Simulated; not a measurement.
# GeCdLi2, r2SCAN: a self-consistent calculation at fixed positions

Program: an electronic-structure code (development build), plane waves with its own PAW datasets. The cell is a known structure type with other elements put in, at an estimated volume, with no exact symmetry. It was generated, and needn't be a real material.

## Input

Lengths are in Å, energies in eV and positions fractional. Keys for the starting density, mixing and convergence are left out.

```yaml
crystal:
  lattice:
    - [-0.13046588, 3.23321379, 3.37838767]
    - [3.23178743, -0.0309747, 3.27889548]
    - [3.22563957, 3.12757474, -0.02482683]
  atoms:
    - { symbol: Ge, position: [0.510149, 0.47857, 0.490761] }
    - { symbol: Cd, position: [0.009616, 0.009808, 0.99585] }
    - { symbol: Li, position: [0.238422, 0.250859, 0.264193] }
    - { symbol: Li, position: [0.759489, 0.718058, 0.756702] }
kpoints:
  mp_grid: { grid: [5, 5, 5], shift: [0.0, 0.5, 0.5] }
magnetization:
  spin_polarized: false
scf:
  occupations: { method: fermi_dirac, width: 0.057 }
  lower_state_search: "off"
hamiltonian:
  pseudopotentials: { kind: paw }
  xc: r2scan
basis:
  ecutwfc: 500
```

## Result

- Free energy: -12982.2580 eV per cell, -3245.5645 eV per atom (its zero depends on the PAW datasets)
- Energy extrapolated to zero smearing: -12982.2510 eV per cell
- Valence electrons: 40
- k-points at the start of the run: 63
- Spin: not polarised

Electrons near each atom are the smooth valence density's integral over a sphere (radii in Å: Ge 1.40, Cd 1.40, Li 1.40). The spheres may overlap, only waves up to 11 Å⁻¹ are summed, and the values aren't ionic charges.

| Atom | Electrons |
|---|---|
| Ge 1 | 12.73 |
| Cd 2 | 18.72 |
| Li 3 | 2.74 |
| Li 4 | 2.73 |

Long-wave Fourier components of the smooth valence density, as its integral over the cell times exp(-iG·r), in electrons:

| h k l | d, Å | Re | Im |
|---|---|---|---|
| 1 0 0 | 3.911 | 4.79 | -0.24 |
| 0 1 0 | 3.759 | 4.06 | -2.45 |
| 0 0 1 | 3.744 | 4.33 | -0.22 |
| 1 1 1 | 3.709 | 4.67 | -2.84 |
| 1 1 0 | 3.339 | 20.6 | -1.45 |
| 0 1 1 | 3.290 | 20.4 | 1.32 |
| 1 0 1 | 3.193 | 20.2 | -0.31 |
| 1 0 -1 | 2.388 | 22.6 | -1.74 |
| 1 -1 0 | 2.340 | 22.1 | -1.88 |
| 2 1 1 | 2.333 | 22.1 | -1.03 |
| 1 2 1 | 2.301 | 21.5 | 0.82 |
| 0 1 -1 | 2.283 | 21.8 | 0.18 |
| 1 1 2 | 2.245 | 21.4 | 0.65 |
| 2 1 0 | 2.044 | 1.89 | -1.78 |

This state isn't known to be the ground state.
